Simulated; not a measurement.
# Ag4Cs4N4, r2SCAN: a self-consistent calculation at fixed positions

Program: an electronic-structure code (development build), plane waves with its own PAW datasets. The cell is a known structure type with other elements put in, at an estimated volume. It was generated, and needn't be a real material.

## Input

Lengths are in Å, energies in eV and positions fractional. Keys for the starting density, mixing and convergence are left out.

```yaml
crystal:
  lattice:
    - [0.0, 0.0, 6.20934]
    - [5.155826, -5.155826, 3.10467]
    - [5.155826, 5.155826, -3.10467]
  atoms:
    - { symbol: Ag, position: [0.1083, 0.5, 0.2166] }
    - { symbol: Ag, position: [0.3917, 0.2166, 0.5] }
    - { symbol: Ag, position: [0.3917, 0.5, 0.7834] }
    - { symbol: Ag, position: [0.1083, 0.7834, 0.5] }
    - { symbol: Cs, position: [0.7529, 0.1935, 0.1935] }
    - { symbol: Cs, position: [0.0536, 0.1935, 0.8065] }
    - { symbol: Cs, position: [0.7529, 0.8065, 0.8065] }
    - { symbol: Cs, position: [0.4406, 0.8065, 0.1935] }
    - { symbol: "N", position: [0.238, 0.7837, 0.7837] }
    - { symbol: "N", position: [0.9783, 0.7837, 0.2163] }
    - { symbol: "N", position: [0.238, 0.2163, 0.2163] }
    - { symbol: "N", position: [0.5457, 0.2163, 0.7837] }
kpoints:
  mp_grid: { grid: [4, 3, 3], shift: [0.0, 0.0, 0.0] }
magnetization:
  spin_polarized: false
scf:
  occupations: { method: fermi_dirac, width: 0.0127 }
  lower_state_search: "off"
hamiltonian:
  pseudopotentials: { kind: paw }
  xc: r2scan
basis:
  ecutwfc: 500
```

## Result

- Free energy: -54691.3486 eV per cell, -4557.6124 eV per atom (its zero depends on the PAW datasets)
- Energy extrapolated to zero smearing: -54691.3436 eV per cell
- Valence electrons: 132
- k-points at the start of the run: 14
- Spin: not polarised

Electrons near each atom are the smooth valence density's integral over a sphere (radii in Å: Ag 1.40, Cs 1.40, N 1.02). The spheres may overlap, only waves up to 11 Å⁻¹ are summed, and the values aren't ionic charges.

| Atom | Electrons |
|---|---|
| Ag 1 | 18.24 |
| Ag 2 | 18.24 |
| Ag 3 | 18.24 |
| Ag 4 | 18.24 |
| Cs 5 | 6.70 |
| Cs 6 | 6.70 |
| Cs 7 | 6.70 |
| Cs 8 | 6.70 |
| N 9 | 4.62 |
| N 10 | 4.62 |
| N 11 | 4.62 |
| N 12 | 4.62 |

Long-wave Fourier components of the smooth valence density, as its integral over the cell times exp(-iG·r), in electrons:

| h k l | d, Å | Re | Im |
|---|---|---|---|
| 0 0 1 | 7.291 | -13.6 | 0.00 |
| 0 1 0 | 7.291 | -13.6 | 0.00 |
| 1 0 0 | 5.319 | 1.15 | -40.8 |
| 1 0 -1 | 5.319 | 1.15 | 40.8 |
| 1 1 0 | 5.319 | 1.15 | 40.8 |
| 1 1 -1 | 5.319 | 1.15 | -40.8 |
| 0 1 1 | 5.156 | -10.0 | 0.00 |
| 0 1 -1 | 5.156 | -10.0 | 0.00 |
| 1 0 1 | 3.702 | -0.47 | -6.96 |
| 1 0 -2 | 3.702 | -0.47 | 6.96 |
| 1 1 1 | 3.702 | -0.47 | 6.96 |
| 1 1 -2 | 3.702 | -0.47 | -6.96 |
| 1 2 0 | 3.702 | -0.47 | 6.96 |
| 1 2 -1 | 3.702 | -0.47 | -6.96 |

This state isn't known to be the ground state.
